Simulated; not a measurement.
# Zr2N2I2, r2SCAN: a self-consistent calculation at fixed positions

Program: an electronic-structure code (development build), plane waves with its own PAW datasets. The cell is a known structure type with other elements put in, then strained and with its atoms displaced. It was generated, and needn't be a real material. It carries a charge of -1 e.

## Input

Lengths are in Å, energies in eV and positions fractional. Keys for the starting density, mixing and convergence are left out.

```yaml
crystal:
  lattice:
    - [4.35831, 0.101691, 0.064784]
    - [0.088473, 3.839318, -0.001299]
    - [0.136949, -0.003156, 8.934937]
  atoms:
    - { symbol: Zr, position: [0.99367, 0.495948, 0.096579] }
    - { symbol: Zr, position: [0.498519, 0.990908, 0.907454] }
    - { symbol: "N", position: [0.013097, 0.985189, 0.9634] }
    - { symbol: "N", position: [0.502882, 0.507783, 0.036001] }
    - { symbol: I, position: [0.991524, 0.004282, 0.346576] }
    - { symbol: I, position: [0.495406, 0.505709, 0.648283] }
kpoints:
  mp_grid: { grid: [4, 5, 2], shift: [0.5, 0.0, 0.0] }
magnetization:
  spin_polarized: false
scf:
  occupations: { method: fermi_dirac }
  lower_state_search: "off"
hamiltonian:
  pseudopotentials: { kind: paw }
  xc: r2scan
total_charge: -1
basis:
  ecutwfc: 500
```

## Result

- Free energy: -24215.0525 eV per cell, -4035.8421 eV per atom (its zero depends on the PAW datasets)
- Energy extrapolated to zero smearing: -24214.9945 eV per cell
- Valence electrons: 69
- k-points at the start of the run: 20
- Spin: not polarised

Electrons near each atom are the smooth valence density's integral over a sphere (radii in Å: Zr 1.40, N 1.02, I 1.40). The spheres may overlap, only waves up to 11 Å⁻¹ are summed, and the values aren't ionic charges.

| Atom | Electrons |
|---|---|
| Zr 1 | 10.14 |
| Zr 2 | 10.16 |
| N 3 | 4.93 |
| N 4 | 4.93 |
| I 5 | 15.26 |
| I 6 | 15.25 |

Long-wave Fourier components of the smooth valence density, as the integral over the cell of the density times exp(-iG·r), in electrons:

| h k l | d, Å | Re | Im |
|---|---|---|---|
| 0 0 1 | 8.932 | 8.92 | -0.51 |
| 0 0 2 | 4.466 | 5.70 | -0.42 |
| 1 0 0 | 4.353 | -0.03 | 0.27 |
| 1 0 1 | 3.961 | 1.35 | -26.9 |
| 1 0 -1 | 3.868 | -0.92 | 26.0 |
| 0 1 0 | 3.836 | -0.03 | 0.94 |
| 0 1 -1 | 3.527 | 1.33 | 9.89 |
| 0 1 1 | 3.523 | -0.57 | -8.55 |
| 1 0 2 | 3.166 | -1.34 | 11.5 |
| 1 0 -2 | 3.071 | -0.59 | -11.8 |
| 0 0 3 | 2.977 | 22.4 | 1.07 |
| 1 1 0 | 2.947 | 15.5 | -0.79 |
| 0 1 -2 | 2.913 | -0.43 | -31.8 |
| 0 1 2 | 2.908 | -0.27 | 32.7 |

This state isn't known to be the ground state.
